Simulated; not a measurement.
# Sc2Fe2O2Si2, r2SCAN with spin-orbit coupling: a self-consistent calculation at fixed positions

Program: an electronic-structure code (development build), plane waves with its own PAW datasets. The cell is a known structure type with other elements put in, at an estimated volume. It was generated, and needn't be a real material.

## Input

Lengths are in Å, energies in eV and positions fractional. Keys for the starting density, mixing and convergence are left out.

```yaml
crystal:
  lattice:
    - [1.677711, 2.905874, 0.0]
    - [-1.677711, 2.905874, 0.0]
    - [0.0, -1.937249, 10.332824]
  atoms:
    - { symbol: Sc, position: [0.0, 0.0, 0.0] }
    - { symbol: Sc, position: [0.5, 0.5, 0.5] }
    - { symbol: Fe, position: [0.73919, 0.73919, 0.21757], spin: 4, spin_axis: [0.5, 0.86602, 0.0] }
    - { symbol: Fe, position: [0.26081, 0.26081, 0.78243], spin: 4, spin_axis: [0.5, 0.86602, 0.0] }
    - { symbol: O, position: [0.19972, 0.19972, 0.59916] }
    - { symbol: O, position: [0.80028, 0.80028, 0.40084] }
    - { symbol: Si, position: [0.61816, 0.61816, 0.85448] }
    - { symbol: Si, position: [0.38184, 0.38184, 0.14552] }
kpoints:
  mp_grid: { grid: [6, 6, 2], shift: [0.5, 0.5, 0.5] }
magnetization:
  noncollinear: true
  spin_orbit: true
scf:
  occupations: { method: gaussian, width: 0.0155 }
hamiltonian:
  pseudopotentials: { kind: paw_fr }
  xc: r2scan
basis:
  ecutwfc: 500
```

## Result

- Free energy: -15666.9322 eV per cell, -1958.3665 eV per atom (its zero depends on the PAW datasets)
- Energy extrapolated to zero smearing: -15666.9321 eV per cell
- Valence electrons: 74
- k-points at the start of the run: 36
- Spin: spinor wavefunctions
- Total spin moment of the cell: about (0.4, 0.8, 0.0) μB

Electrons near each atom are the smooth valence density's integral over a sphere (radii in Å: Sc 1.40, Fe 1.40, O 0.95, Si 1.40). The spheres may overlap, only waves up to 11 Å⁻¹ are summed, and the values aren't ionic charges. The spin moments are the program's own, under a smooth weight round each atom that overlaps its neighbours', so an atom can show some of a neighbour's spin and they needn't add up to the total.

| Atom | Electrons | Spin moment (x, y, z), μB |
|---|---|---|
| Sc 1 | 10.26 | -0.01, -0.01, 0.00 |
| Sc 2 | 9.67 | 0.00, 0.01, 0.00 |
| Fe 3 | 16.67 | 0.23, 0.39, 0.00 |
| Fe 4 | 16.67 | 0.23, 0.39, 0.00 |
| O 5 | 5.75 | 0.03, 0.04, 0.00 |
| O 6 | 5.75 | 0.03, 0.04, 0.00 |
| Si 7 | 4.62 | -0.01, -0.01, 0.00 |
| Si 8 | 4.62 | -0.01, -0.01, 0.00 |

Long-wave Fourier components of the smooth valence density, as its integral over the cell times exp(-iG·r), in electrons:

| h k l | d, Å | Re | Im |
|---|---|---|---|
| 0 0 1 | 10.333 | 1.28 | 0.00 |
| 0 0 2 | 5.166 | -6.19 | 0.00 |
| 0 0 3 | 3.444 | -14.4 | 0.00 |
| 0 1 0 | 2.893 | -0.17 | 0.00 |
| 1 0 0 | 2.893 | -0.17 | 0.00 |
| 1 1 -1 | 2.893 | -0.17 | 0.00 |
| 0 1 -1 | 2.856 | -16.9 | 0.00 |
| 1 0 -1 | 2.856 | -16.9 | 0.00 |
| 1 1 0 | 2.856 | -16.9 | 0.00 |
| 0 1 1 | 2.721 | 33.2 | 0.00 |
| 1 0 1 | 2.721 | 33.2 | 0.00 |
| 1 1 -2 | 2.721 | 33.2 | 0.00 |
| 0 1 -2 | 2.631 | 2.34 | 0.00 |
| 1 0 -2 | 2.631 | 2.34 | 0.00 |

A later search on this cell and these settings reached a lower state, so the state above isn't the ground state.
